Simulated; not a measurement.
# FeF2, PBE +U with spin-orbit coupling: a self-consistent calculation at fixed positions

Program: an electronic-structure code (development build), plane waves with its own PAW datasets. The cell is a known structure type with other elements put in, at an estimated volume. It was generated, and needn't be a real material.

## Input

Lengths are in Å, energies in eV and positions fractional. Keys for the starting density, mixing and convergence are left out.

```yaml
crystal:
  lattice:
    - [0.0, 2.432386, 2.432386]
    - [2.432386, 0.0, 2.432386]
    - [2.432386, 2.432386, 0.0]
  atoms:
    - { symbol: Fe, position: [0.0, 0.0, 0.0], spin: 4, spin_axis: [0.70711, 0.70711, 0.0] }
    - { symbol: F, position: [0.25, 0.25, 0.25] }
    - { symbol: F, position: [0.75, 0.75, 0.75] }
kpoints:
  mp_grid: { grid: [6, 6, 6], shift: [0.0, 0.0, 0.0] }
magnetization:
  noncollinear: true
  spin_orbit: true
scf:
  occupations: { method: fermi_dirac, width: 0.0107 }
hamiltonian:
  pseudopotentials: { kind: paw_fr }
  xc: pbe
  hubbard:
    projectors: all-electron-ortho-atomic
    sites: [{ species: Fe, l: d, u_eff: 6.49 }]
basis:
  ecutwfc: 420
```

## Result

- Free energy: -6096.0672 eV per cell, -2032.0224 eV per atom (its zero depends on the PAW datasets)
- Energy extrapolated to zero smearing: -6096.0672 eV per cell
- Valence electrons: 30
- k-points at the start of the run: 46
- Spin: spinor wavefunctions
- Total spin moment of the cell: about (2.8, 2.8, 0.0) μB

Electrons near each atom are the smooth valence density's integral over a sphere (radii in Å: Fe 1.40, F 0.96). The spheres may overlap, only waves up to 11 Å⁻¹ are summed, and the values aren't ionic charges. The spin moments are the program's own, under a smooth weight round each atom that overlaps its neighbours', so an atom can show some of a neighbour's spin and they needn't add up to the total.

| Atom | Electrons | Spin moment (x, y, z), μB |
|---|---|---|
| Fe 1 | 15.46 | 2.53, 2.53, 0.00 |
| F 2 | 6.82 | 0.31, 0.31, 0.00 |
| F 3 | 6.82 | 0.31, 0.31, 0.00 |

Eigenvalues of the Hubbard occupation matrices (spin and orbital together):

- Fe 1 3d: 0.02 0.05 0.06 0.06 1.00 1.00 1.00 1.00 1.00 1.00

Long-wave Fourier components of the smooth valence density, as the integral over the cell of the density times exp(-iG·r), in electrons:

| h k l | d, Å | Re | Im |
|---|---|---|---|
| 0 0 1 | 2.809 | 10.9 | 0.00 |
| 0 1 0 | 2.809 | 10.9 | 0.00 |
| 1 0 0 | 2.809 | 10.9 | 0.00 |
| 1 1 1 | 2.809 | 10.9 | 0.00 |
| 0 1 1 | 2.432 | 0.25 | 0.00 |
| 1 0 1 | 2.432 | 0.25 | 0.00 |
| 1 1 0 | 2.432 | 0.46 | 0.00 |
| 0 1 -1 | 1.720 | 14.0 | 0.00 |
| 1 0 -1 | 1.720 | 14.0 | 0.00 |
| 1 1 2 | 1.720 | 13.7 | 0.00 |
| 1 2 1 | 1.720 | 14.0 | 0.00 |
| 1 -1 0 | 1.720 | 13.7 | 0.00 |
| 2 1 1 | 1.720 | 14.0 | 0.00 |
| 0 1 2 | 1.467 | 5.78 | 0.00 |

This state isn't known to be the ground state.
